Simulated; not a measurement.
# Re8Sc4, r2SCAN +U: a self-consistent calculation at fixed positions

Program: an electronic-structure code (development build), plane waves with its own PAW datasets. The cell is a slab in vacuum. It was generated, and needn't be a real material.

## Input

Lengths are in Å, energies in eV and positions fractional. Keys for the starting density, mixing and convergence are left out.

```yaml
crystal:
  lattice:
    - [5.110307, 0.0, 0.0]
    - [0.21678, 8.383354, 0.0]
    - [0.0, 0.0, 14.24644]
  atoms:
    - { symbol: Re, position: [0.87358, 0.013992, 0.077344] }
    - { symbol: Re, position: [0.884772, 0.492019, 0.078509] }
    - { symbol: Sc, position: [0.391446, 0.056149, 0.18106] }
    - { symbol: Sc, position: [0.912585, 0.570377, 0.285429] }
    - { symbol: Sc, position: [0.393525, 0.451422, 0.174255] }
    - { symbol: Sc, position: [0.885179, 0.930748, 0.285519] }
    - { symbol: Re, position: [0.651047, 0.237291, 0.025163] }
    - { symbol: Re, position: [0.638214, 0.762078, 0.13104] }
    - { symbol: Re, position: [0.885301, 0.259397, 0.181829] }
    - { symbol: Re, position: [0.135281, 0.75276, 0.128569] }
    - { symbol: Re, position: [0.135381, 0.224828, 0.017312] }
    - { symbol: Re, position: [0.398617, 0.759535, 0.284829] }
kpoints:
  mp_grid: { grid: [4, 2, 1], shift: [0.0, 0.0, 0.0] }
magnetization:
  spin_polarized: false
scf:
  occupations: { method: methfessel_paxton, width: 0.2753 }
  lower_state_search: "off"
hamiltonian:
  pseudopotentials: { kind: paw }
  xc: r2scan
  hubbard:
    projectors: all-electron-ortho-atomic
    sites: [{ species: Re, l: d, u_eff: 3.49 }]
basis:
  ecutwfc: 500
```

## Result

- Free energy: -95562.0937 eV per cell, -7963.5078 eV per atom (its zero depends on the PAW datasets)
- Energy extrapolated to zero smearing: -95562.1030 eV per cell
- Valence electrons: 164
- k-points at the start of the run: 6
- Spin: not polarised

Electrons near each atom are the smooth valence density's integral over a sphere (radii in Å: Re 1.40, Sc 1.40). The spheres may overlap, only waves up to 11 Å⁻¹ are summed, and the values aren't ionic charges.

| Atom | Electrons |
|---|---|
| Re 1 | 14.21 |
| Re 2 | 13.84 |
| Sc 3 | 9.60 |
| Sc 4 | 9.48 |
| Sc 5 | 9.55 |
| Sc 6 | 9.52 |
| Re 7 | 14.11 |
| Re 8 | 14.00 |
| Re 9 | 13.91 |
| Re 10 | 13.91 |
| Re 11 | 13.88 |
| Re 12 | 13.72 |

Eigenvalues of the Hubbard occupation matrices (for one spin):

- Re 1 5d: 0.54 0.56 0.59 0.63 0.66
- Re 2 5d: 0.42 0.56 0.61 0.66 0.75
- Re 7 5d: 0.43 0.56 0.60 0.68 0.73
- Re 8 5d: 0.50 0.57 0.62 0.66 0.69
- Re 9 5d: 0.43 0.54 0.61 0.71 0.75
- Re 10 5d: 0.52 0.56 0.61 0.66 0.70
- Re 11 5d: 0.41 0.58 0.65 0.66 0.73
- Re 12 5d: 0.32 0.51 0.71 0.78 0.79

Long-wave Fourier components of the smooth valence density, as its integral over the cell times exp(-iG·r), in electrons:

| h k l | d, Å | Re | Im |
|---|---|---|---|
| 0 0 1 | 14.246 | 82.3 | -106 |
| 0 1 0 | 8.383 | 4.48 | 0.40 |
| 0 1 1 | 7.225 | 21.5 | -23.9 |
| 0 1 -1 | 7.225 | -15.2 | -21.2 |
| 0 0 2 | 7.123 | -11.6 | -67.5 |
| 0 1 2 | 5.428 | -3.51 | -32.7 |
| 0 1 -2 | 5.428 | 7.97 | -32.2 |
| 1 0 0 | 5.109 | 18.1 | 17.5 |
| 1 0 1 | 4.809 | 21.8 | 4.80 |
| 1 0 -1 | 4.809 | 4.30 | 20.7 |
| 0 0 3 | 4.749 | -4.73 | -17.5 |
| 1 1 0 | 4.413 | 6.44 | -8.77 |
| 1 -1 0 | 4.313 | -10.3 | 9.97 |
| 1 1 1 | 4.216 | -3.62 | -7.10 |

This state isn't known to be the ground state.
